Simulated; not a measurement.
# O4Cu2Sr2, r2SCAN: a self-consistent calculation at fixed positions

Program: an electronic-structure code (development build), plane waves with its own PAW datasets. The cell matches entry 1525982 of the Crystallography Open Database, at 0.961 times its volume per atom.

## Input

Lengths are in Å, energies in eV and positions fractional. Keys for the starting density, mixing and convergence are left out.

```yaml
crystal:
  lattice:
    - [1.7623666, 8.05152869, 0.0]
    - [1.7623666, -8.05152869, 0.0]
    - [0.0, 0.0, -3.83260462]
  atoms:
    - { symbol: O, position: [0.942, 0.058, 0.75] }
    - { symbol: O, position: [0.058, 0.942, 0.25] }
    - { symbol: O, position: [0.181, 0.819, 0.75] }
    - { symbol: O, position: [0.819, 0.181, 0.25] }
    - { symbol: Cu, position: [0.062, 0.938, 0.75], spin: 1.0 }
    - { symbol: Cu, position: [0.938, 0.062, 0.25], spin: -1.0 }
    - { symbol: Sr, position: [0.32, 0.68, 0.75] }
    - { symbol: Sr, position: [0.68, 0.32, 0.25] }
kpoints:
  mp_grid: { grid: [5, 5, 5], shift: [0.0, 0.0, 0.5] }
magnetization:
  spin_polarized: true
scf:
  occupations: { method: fermi_dirac, width: 0.0706 }
hamiltonian:
  pseudopotentials: { kind: paw }
  xc: r2scan
basis:
  ecutwfc: 500
```

## Result

- Free energy: -22651.3864 eV per cell, -2831.4233 eV per atom (its zero depends on the PAW datasets)
- Energy extrapolated to zero smearing: -22651.3747 eV per cell
- Valence electrons: 82
- k-points at the start of the run: 27
- Spin: collinear
- Total spin moment of the cell: about -0.4 μB

Electrons near each atom are the smooth valence density's integral over a sphere (radii in Å: O 0.95, Cu 1.40, Sr 1.40). The spheres may overlap, only waves up to 11 Å⁻¹ are summed, and the values aren't ionic charges. The spin moments are the program's own, from other spheres that don't overlap.

| Atom | Electrons | Spin moment, μB |
|---|---|---|
| O 1 | 5.71 | -0.05 |
| O 2 | 5.71 | -0.05 |
| O 3 | 5.74 | -0.01 |
| O 4 | 5.74 | -0.01 |
| Cu 5 | 19.27 | -0.14 |
| Cu 6 | 19.27 | -0.14 |
| Sr 7 | 8.25 | 0.00 |
| Sr 8 | 8.25 | 0.00 |

Long-wave Fourier components of the smooth valence density, as its integral over the cell times exp(-iG·r), in electrons:

| h k l | d, Å | Re | Im |
|---|---|---|---|
| 1 -1 0 | 8.052 | 15.9 | 0.00 |
| 2 -2 0 | 4.026 | -2.48 | 0.00 |
| 1 -1 1 | 3.461 | 14.1 | 0.00 |
| 1 -1 -1 | 3.461 | -14.1 | 0.00 |
| 0 1 0 | 3.443 | 36.9 | 0.00 |
| 1 0 0 | 3.443 | 36.9 | 0.00 |
| 1 -2 0 | 2.946 | 15.4 | 0.00 |
| 2 -1 0 | 2.946 | 15.4 | 0.00 |
| 2 -2 1 | 2.776 | 19.1 | 0.00 |
| 2 -2 -1 | 2.776 | -19.1 | 0.00 |
| 3 -3 0 | 2.684 | -9.56 | 0.00 |
| 0 1 1 | 2.561 | -21.6 | 0.00 |
| 0 1 -1 | 2.561 | 21.6 | 0.00 |
| 1 0 1 | 2.561 | 21.6 | 0.00 |

This state isn't known to be the ground state.
